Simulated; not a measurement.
# Mo2Br2, PBE: a self-consistent calculation at fixed positions

Program: an electronic-structure code (development build), plane waves with its own PAW datasets. The cell is a known structure type with other elements put in, at an estimated volume. It was generated, and needn't be a real material.

## Input

Lengths are in Å, energies in eV and positions fractional. Keys for the starting density, mixing and convergence are left out.

```yaml
crystal:
  lattice:
    - [1.90253, 3.295277, 0.0]
    - [-1.90253, 3.295277, 0.0]
    - [0.0, 0.0, 6.341766]
  atoms:
    - { symbol: Mo, position: [0.0, 0.0, 0.0] }
    - { symbol: Mo, position: [0.0, 0.0, 0.5] }
    - { symbol: Br, position: [0.33333, 0.33334, 0.25] }
    - { symbol: Br, position: [0.66666, 0.66667, 0.75] }
kpoints:
  mp_grid: { grid: [6, 6, 3], shift: [0.0, 0.0, 0.0] }
magnetization:
  spin_polarized: false
scf:
  occupations: { method: gaussian, width: 0.0102 }
  lower_state_search: "off"
hamiltonian:
  pseudopotentials: { kind: paw }
  xc: pbe
basis:
  ecutwfc: 420
```

## Result

- Free energy: -15473.3862 eV per cell, -3868.3465 eV per atom (its zero depends on the PAW datasets)
- Energy extrapolated to zero smearing: -15473.3855 eV per cell
- Valence electrons: 42
- k-points at the start of the run: 14
- Spin: not polarised

Electrons near each atom are the smooth valence density's integral over a sphere (radii in Å: Mo 1.40, Br 1.40). The spheres may overlap, only waves up to 11 Å⁻¹ are summed, and the values aren't ionic charges.

| Atom | Electrons |
|---|---|
| Mo 1 | 12.53 |
| Mo 2 | 12.53 |
| Br 3 | 6.29 |
| Br 4 | 6.29 |

Long-wave Fourier components of the smooth valence density, as its integral over the cell times exp(-iG·r), in electrons:

| h k l | d, Å | Re | Im |
|---|---|---|---|
| 1 1 0 | 3.295 | 13.7 | 0.00 |
| 0 1 0 | 3.295 | 13.7 | 0.00 |
| 1 0 0 | 3.295 | 13.7 | 0.00 |
| 0 0 2 | 3.171 | 10.3 | 0.00 |
| 1 1 1 | 2.924 | 4.51 | 0.00 |
| 1 1 -1 | 2.924 | -4.51 | 0.00 |
| 0 1 1 | 2.924 | -4.51 | 0.00 |
| 0 1 -1 | 2.924 | 4.51 | 0.00 |
| 1 0 1 | 2.924 | -4.51 | 0.00 |
| 1 0 -1 | 2.924 | 4.51 | 0.00 |
| 1 1 2 | 2.285 | 12.3 | 0.00 |
| 1 1 -2 | 2.285 | 12.3 | 0.00 |
| 0 1 2 | 2.285 | 12.3 | 0.00 |
| 0 1 -2 | 2.285 | 12.3 | 0.00 |

This state isn't known to be the ground state.
